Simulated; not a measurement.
# Cd4As6Br2P, a composed functional: a self-consistent calculation at fixed positions

Program: an electronic-structure code (development build), plane waves with its own PAW datasets. The cell is a crystal's, with a point defect. It was generated, and needn't be a real material.

## Input

Lengths are in Å, energies in eV and positions fractional. Keys for the starting density, mixing and convergence are left out.

```yaml
crystal:
  lattice:
    - [4.215362, 4.851672, -0.10027]
    - [4.309179, -4.934301, 0.026778]
    - [1.679541, 0.090161, -8.289509]
  atoms:
    - { symbol: Cd, position: [0.152444, 0.842658, 0.963739] }
    - { symbol: Cd, position: [0.836344, 0.157344, 0.503878] }
    - { symbol: Cd, position: [0.641635, 0.338979, 0.931467] }
    - { symbol: Cd, position: [0.407558, 0.67453, 0.414791] }
    - { symbol: As, position: [0.170157, 0.105309, 0.67954] }
    - { symbol: As, position: [0.069477, 0.223238, 0.168356] }
    - { symbol: As, position: [0.040652, 0.463427, 0.965042] }
    - { symbol: As, position: [0.45967, 0.030596, 0.450995] }
    - { symbol: As, position: [0.399613, 0.290566, 0.276215] }
    - { symbol: As, position: [0.280894, 0.39562, 0.751406] }
    - { symbol: Br, position: [0.618339, 0.876897, 0.98465] }
    - { symbol: Br, position: [0.896601, 0.607279, 0.439696] }
    - { symbol: P, position: [0.895121, 0.698408, 0.736024] }
kpoints:
  mp_grid: { grid: [3, 3, 2], shift: [0.0, 0.5, 0.5] }
magnetization:
  spin_polarized: false
scf:
  occupations: { method: fermi_dirac }
  lower_state_search: "off"
hamiltonian:
  pseudopotentials: { kind: paw }
  xc: { exchange: r2scan, correlation: pbe }
basis:
  ecutwfc: 500
```

## Result

- Free energy: -68597.1651 eV per cell, -5276.7050 eV per atom (its zero depends on the PAW datasets)
- Energy extrapolated to zero smearing: -68597.0926 eV per cell
- Valence electrons: 189
- k-points at the start of the run: 9
- Spin: not polarised

Electrons near each atom are the smooth valence density's integral over a sphere (radii in Å: Cd 1.40, As 1.40, Br 1.40, P 1.39). The spheres may overlap, only waves up to 11 Å⁻¹ are summed, and the values aren't ionic charges.

| Atom | Electrons |
|---|---|
| Cd 1 | 18.64 |
| Cd 2 | 18.60 |
| Cd 3 | 18.57 |
| Cd 4 | 18.64 |
| As 5 | 14.29 |
| As 6 | 14.18 |
| As 7 | 14.46 |
| As 8 | 14.35 |
| As 9 | 14.20 |
| As 10 | 14.38 |
| Br 11 | 6.05 |
| Br 12 | 6.06 |
| P 13 | 4.13 |

Long-wave Fourier components of the smooth valence density, as its integral over the cell times exp(-iG·r), in electrons:

| h k l | d, Å | Re | Im |
|---|---|---|---|
| 0 0 1 | 8.273 | -0.44 | 5.03 |
| 0 1 0 | 6.423 | -0.72 | -36.5 |
| 1 0 0 | 6.271 | 1.93 | -30.8 |
| 1 0 1 | 5.473 | 25.7 | 11.4 |
| 0 1 1 | 5.465 | -21.6 | -2.18 |
| 1 -1 0 | 4.891 | -5.47 | 3.55 |
| 0 1 -1 | 4.755 | -20.8 | 3.75 |
| 1 0 -1 | 4.628 | 21.9 | -19.5 |
| 1 -1 1 | 4.259 | 8.72 | -25.8 |
| 1 1 0 | 4.169 | 11.8 | -5.14 |
| 1 -1 -1 | 4.163 | -17.0 | -32.5 |
| 0 0 2 | 4.136 | 36.2 | 32.1 |
| 1 1 1 | 4.079 | -4.27 | 9.87 |
| 1 0 2 | 3.765 | -0.21 | -1.70 |

This state isn't known to be the ground state.
